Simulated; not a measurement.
# Ru2F6, r2SCAN with spin-orbit coupling: a self-consistent calculation at fixed positions

Program: an electronic-structure code (development build), plane waves with its own PAW datasets. The cell is strained, with displaced atoms. It was generated, and needn't be a real material.

## Input

Lengths are in Å, energies in eV and positions fractional. Keys for the starting density, mixing and convergence are left out.

```yaml
crystal:
  lattice:
    - [0.060394, -2.826142, 4.10266]
    - [2.188435, -1.604993, -4.049147]
    - [3.137231, 1.601426, 4.126277]
  atoms:
    - { symbol: Ru, position: [0.996934, 0.006124, 0.007571], spin: 2, spin_axis: [0.57827, 0.29518, 0.76057] }
    - { symbol: Ru, position: [0.493153, 0.489818, 0.493991], spin: 2, spin_axis: [0.57827, 0.29518, 0.76057] }
    - { symbol: F, position: [0.411832, 0.897432, 0.749634] }
    - { symbol: F, position: [0.095902, 0.264555, 0.76662] }
    - { symbol: F, position: [0.734585, 0.609426, 0.748793] }
    - { symbol: F, position: [0.604849, 0.093771, 0.23882] }
    - { symbol: F, position: [0.90349, 0.755012, 0.245257] }
    - { symbol: F, position: [0.256795, 0.405919, 0.238423] }
kpoints:
  mp_grid: { grid: [4, 5, 4], shift: [0.5, 0.0, 0.0] }
magnetization:
  noncollinear: true
  spin_orbit: true
scf:
  occupations: { method: fermi_dirac }
hamiltonian:
  pseudopotentials: { kind: paw_fr }
  xc: r2scan
basis:
  ecutwfc: 500
```

## Result

- Free energy: -16623.9430 eV per cell, -2077.9929 eV per atom (its zero depends on the PAW datasets)
- Energy extrapolated to zero smearing: -16623.9024 eV per cell
- Valence electrons: 74
- k-points at the start of the run: 80
- Spin: spinor wavefunctions
- Total spin moment of the cell: about (1.1, 0.6, 1.5) μB

Electrons near each atom are the smooth valence density's integral over a sphere (radii in Å: Ru 1.40, F 0.96). The spheres may overlap, only waves up to 11 Å⁻¹ are summed, and the values aren't ionic charges. The spin moments are the program's own, under a smooth weight round each atom that overlaps its neighbours', so an atom can show some of a neighbour's spin and they needn't add up to the total.

| Atom | Electrons | Spin moment (x, y, z), μB |
|---|---|---|
| Ru 1 | 15.56 | 0.42, 0.22, 0.56 |
| Ru 2 | 15.50 | 0.41, 0.20, 0.54 |
| F 3 | 6.77 | 0.07, 0.04, 0.10 |
| F 4 | 6.77 | 0.07, 0.04, 0.09 |
| F 5 | 6.77 | 0.08, 0.04, 0.11 |
| F 6 | 6.82 | 0.08, 0.04, 0.12 |
| F 7 | 6.77 | 0.08, 0.04, 0.10 |
| F 8 | 6.78 | 0.08, 0.04, 0.11 |

Long-wave Fourier components of the smooth valence density, as its integral over the cell times exp(-iG·r), in electrons:

| h k l | d, Å | Re | Im |
|---|---|---|---|
| 0 0 1 | 4.561 | 1.67 | -1.02 |
| 1 0 0 | 4.130 | -0.81 | 0.25 |
| 1 -1 1 | 4.088 | -0.89 | 0.79 |
| 0 1 0 | 4.033 | -0.18 | -0.40 |
| 1 0 1 | 3.670 | 23.8 | -0.61 |
| 0 1 -1 | 3.636 | 23.8 | 0.01 |
| 1 -1 0 | 3.578 | 23.8 | 2.32 |
| 1 -1 2 | 2.695 | 14.7 | -0.80 |
| 1 0 -1 | 2.681 | 15.9 | 0.82 |
| 0 1 1 | 2.640 | 15.0 | -1.16 |
| 2 -1 1 | 2.490 | 1.01 | 0.18 |
| 1 1 0 | 2.484 | 1.45 | 1.22 |
| 1 -2 1 | 2.437 | 1.72 | -0.44 |
| 0 1 -2 | 2.319 | -0.41 | -0.17 |

This state isn't known to be the ground state.
